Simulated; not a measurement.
# B4Rh, LDA: a self-consistent calculation at fixed positions

Program: an electronic-structure code (development build), plane waves with its own PAW datasets. The system is an isolated atom, molecule or cluster in a periodic box.

## Input

Lengths are in Å, energies in eV and positions fractional. Keys for the starting density, mixing and convergence are left out.

```yaml
crystal:
  lattice:
    - [14.43366, 0.0, 0.0]
    - [0.0, 14.43366, 0.0]
    - [0.0, 0.0, 14.43366]
  atoms:
    - { symbol: B, position: [0.404732029, 0.555003023, 0.399826481] }
    - { symbol: B, position: [0.595229872, 0.444996977, 0.399826481] }
    - { symbol: Rh, position: [0.5, 0.5, 0.5], spin: 1 }
    - { symbol: B, position: [0.404732029, 0.555003023, 0.600173519] }
    - { symbol: B, position: [0.595229872, 0.444996977, 0.600173519] }
kpoints:
  mp_grid: { grid: [1, 1, 1], shift: [0.0, 0.0, 0.0] }
magnetization:
  spin_polarized: true
scf:
  occupations: { method: fermi_dirac }
hamiltonian:
  pseudopotentials: { kind: paw }
  xc: lda
total_charge: -1
basis:
  ecutwfc: 420
```

## Result

- Free energy: -6861.3098 eV per cell, -1372.2620 eV per atom (its zero depends on the PAW datasets)
- Energy extrapolated to zero smearing: -6861.1696 eV per cell
- Valence electrons: 30
- k-points at the start of the run: 1
- Spin: collinear
- Total spin moment of the cell: about 1.1 μB

Electrons near each atom are the smooth valence density's integral over a sphere (radii in Å: B 1.15, Rh 1.40). The spheres may overlap, only waves up to 11 Å⁻¹ are summed, and the values aren't ionic charges. The spin moments are the program's own, from other spheres that don't overlap.

| Atom | Electrons | Spin moment, μB |
|---|---|---|
| B 1 | 2.11 | 0.11 |
| B 2 | 2.11 | 0.11 |
| Rh 3 | 16.37 | -0.02 |
| B 4 | 2.11 | 0.11 |
| B 5 | 2.11 | 0.11 |

Long-wave Fourier components of the smooth valence density, as its integral over the cell times exp(-iG·r), in electrons:

| h k l | d, Å | Re | Im |
|---|---|---|---|
| 0 0 1 | 14.434 | -26.6 | 0.00 |
| 0 1 0 | 14.434 | -28.2 | 0.00 |
| 1 0 0 | 14.434 | -26.8 | 0.00 |
| 0 1 1 | 10.206 | 25.1 | 0.00 |
| 0 1 -1 | 10.206 | 25.1 | 0.00 |
| 1 0 1 | 10.206 | 24.1 | 0.00 |
| 1 0 -1 | 10.206 | 24.1 | 0.00 |
| 1 1 0 | 10.206 | 27.5 | 0.00 |
| 1 -1 0 | 10.206 | 23.1 | 0.00 |
| 1 1 1 | 8.333 | -24.5 | 0.00 |
| 1 1 -1 | 8.333 | -24.5 | 0.00 |
| 1 -1 1 | 8.333 | -21.2 | 0.00 |
| 1 -1 -1 | 8.333 | -21.2 | 0.00 |
| 0 0 2 | 7.217 | 18.8 | 0.00 |

This state isn't known to be the ground state.
